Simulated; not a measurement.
# NdB2Ru3, r2SCAN: a self-consistent calculation at fixed positions

Program: an electronic-structure code (development build), plane waves with its own PAW datasets. The cell is a slab in vacuum. It was generated, and needn't be a real material.

## Input

Lengths are in Å, energies in eV and positions fractional. Keys for the starting density, mixing and convergence are left out.

```yaml
crystal:
  lattice:
    - [5.706653, 0.0, 0.0]
    - [-2.904914, 4.79443, 0.0]
    - [0.0, 0.0, 13.718237]
  atoms:
    - { symbol: Nd, position: [0.962384, 0.933313, 0.164849], spin: 3.0 }
    - { symbol: B, position: [0.384376, 0.670118, 0.15063] }
    - { symbol: B, position: [0.655545, 0.334783, 0.149375] }
    - { symbol: Ru, position: [0.482261, 0.01766, 0.046442], spin: -2.0 }
    - { symbol: Ru, position: [0.525169, 0.542087, 0.056564], spin: 2.0 }
    - { symbol: Ru, position: [0.01729, 0.554423, 0.06329], spin: -2.0 }
kpoints:
  mp_grid: { grid: [4, 4, 1], shift: [0.5, 0.0, 0.0] }
magnetization:
  spin_polarized: true
scf:
  occupations: { method: fermi_dirac }
hamiltonian:
  pseudopotentials: { kind: paw }
  xc: r2scan
basis:
  ecutwfc: 500
```

## Result

- Free energy: -25324.5689 eV per cell, -4220.7615 eV per atom (its zero depends on the PAW datasets)
- Energy extrapolated to zero smearing: -25324.4725 eV per cell
- Valence electrons: 68
- k-points at the start of the run: 8
- Spin: collinear
- Total spin moment of the cell: about 0.7 μB

Electrons near each atom are the smooth valence density's integral over a sphere (radii in Å: Nd 1.40, B 1.15, Ru 1.40). The spheres may overlap, only waves up to 11 Å⁻¹ are summed, and the values aren't ionic charges. The spin moments are the program's own, from other spheres that don't overlap.

| Atom | Electrons | Spin moment, μB |
|---|---|---|
| Nd 1 | 11.57 | 3.18 |
| B 2 | 3.01 | -0.04 |
| B 3 | 2.80 | 0.01 |
| Ru 4 | 15.12 | -0.86 |
| Ru 5 | 15.47 | -0.24 |
| Ru 6 | 15.22 | -0.65 |

Long-wave Fourier components of the smooth valence density, as its integral over the cell times exp(-iG·r), in electrons:

| h k l | d, Å | Re | Im |
|---|---|---|---|
| 0 0 1 | 13.718 | 54.2 | -32.1 |
| 0 0 2 | 6.859 | 25.8 | -43.1 |
| 1 -1 0 | 4.927 | -4.12 | -6.19 |
| 1 0 0 | 4.881 | -6.06 | 1.91 |
| 0 1 0 | 4.794 | -5.06 | 10.4 |
| 1 -1 1 | 4.637 | -10.2 | -7.93 |
| 1 -1 -1 | 4.637 | -4.42 | -2.07 |
| 1 0 1 | 4.598 | -6.96 | -1.89 |
| 1 0 -1 | 4.598 | -10.9 | 3.20 |
| 0 0 3 | 4.573 | 4.83 | -34.7 |
| 0 1 1 | 4.526 | -1.26 | 7.34 |
| 0 1 -1 | 4.526 | -12.9 | 8.14 |
| 1 -1 2 | 4.002 | -16.3 | -1.95 |
| 1 -1 -2 | 4.002 | -8.36 | -2.99 |

This state isn't known to be the ground state. An open f shell has many self-consistent states, and a run often ends in a higher one.
